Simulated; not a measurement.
# Na2Se, r2SCAN: a self-consistent calculation at fixed positions

Program: an electronic-structure code (development build), plane waves with its own PAW datasets. The cell matches entry 1011378 of the Crystallography Open Database, at 0.973 times its volume per atom.

## Input

Lengths are in Å, energies in eV and positions fractional. Keys for the starting density, mixing and convergence are left out.

```yaml
crystal:
  lattice:
    - [0.0, 3.373145, 3.373145]
    - [3.373145, 0.0, 3.373145]
    - [3.373145, 3.373145, 0.0]
  atoms:
    - { symbol: Na, position: [0.25, 0.25, 0.25] }
    - { symbol: Na, position: [0.75, 0.75, 0.75] }
    - { symbol: Se, position: [0.0, 0.0, 0.0] }
kpoints:
  mp_grid: { grid: [5, 5, 5], shift: [0.0, 0.0, 0.0] }
magnetization:
  spin_polarized: false
scf:
  occupations: { method: gaussian, width: 0.0132 }
  lower_state_search: "off"
hamiltonian:
  pseudopotentials: { kind: paw }
  xc: r2scan
basis:
  ecutwfc: 500
```

## Result

- Free energy: -8459.1507 eV per cell, -2819.7169 eV per atom (its zero depends on the PAW datasets)
- Energy extrapolated to zero smearing: -8459.1507 eV per cell
- Valence electrons: 34
- k-points at the start of the run: 10
- Spin: not polarised

Electrons near each atom are the smooth valence density's integral over a sphere (radii in Å: Na 1.40, Se 1.40). The spheres may overlap, only waves up to 11 Å⁻¹ are summed, and the values aren't ionic charges.

| Atom | Electrons |
|---|---|
| Na 1 | 8.29 |
| Na 2 | 8.29 |
| Se 3 | 15.12 |

Long-wave Fourier components of the smooth valence density, as its integral over the cell times exp(-iG·r), in electrons:

| h k l | d, Å | Re | Im |
|---|---|---|---|
| 0 1 0 | 3.895 | 12.8 | 0.00 |
| 1 0 0 | 3.895 | 12.8 | 0.00 |
| 1 1 1 | 3.895 | 12.8 | 0.00 |
| 0 0 1 | 3.895 | 12.8 | 0.00 |
| 1 1 0 | 3.373 | -2.12 | 0.00 |
| 0 1 1 | 3.373 | -2.12 | 0.00 |
| 1 0 1 | 3.373 | -2.12 | 0.00 |
| 0 1 -1 | 2.385 | 21.1 | 0.00 |
| 1 0 -1 | 2.385 | 21.1 | 0.00 |
| 1 2 1 | 2.385 | 21.1 | 0.00 |
| 1 -1 0 | 2.385 | 21.1 | 0.00 |
| 2 1 1 | 2.385 | 21.1 | 0.00 |
| 1 1 2 | 2.385 | 21.1 | 0.00 |
| 0 2 1 | 2.034 | 7.80 | 0.00 |

This state isn't known to be the ground state.
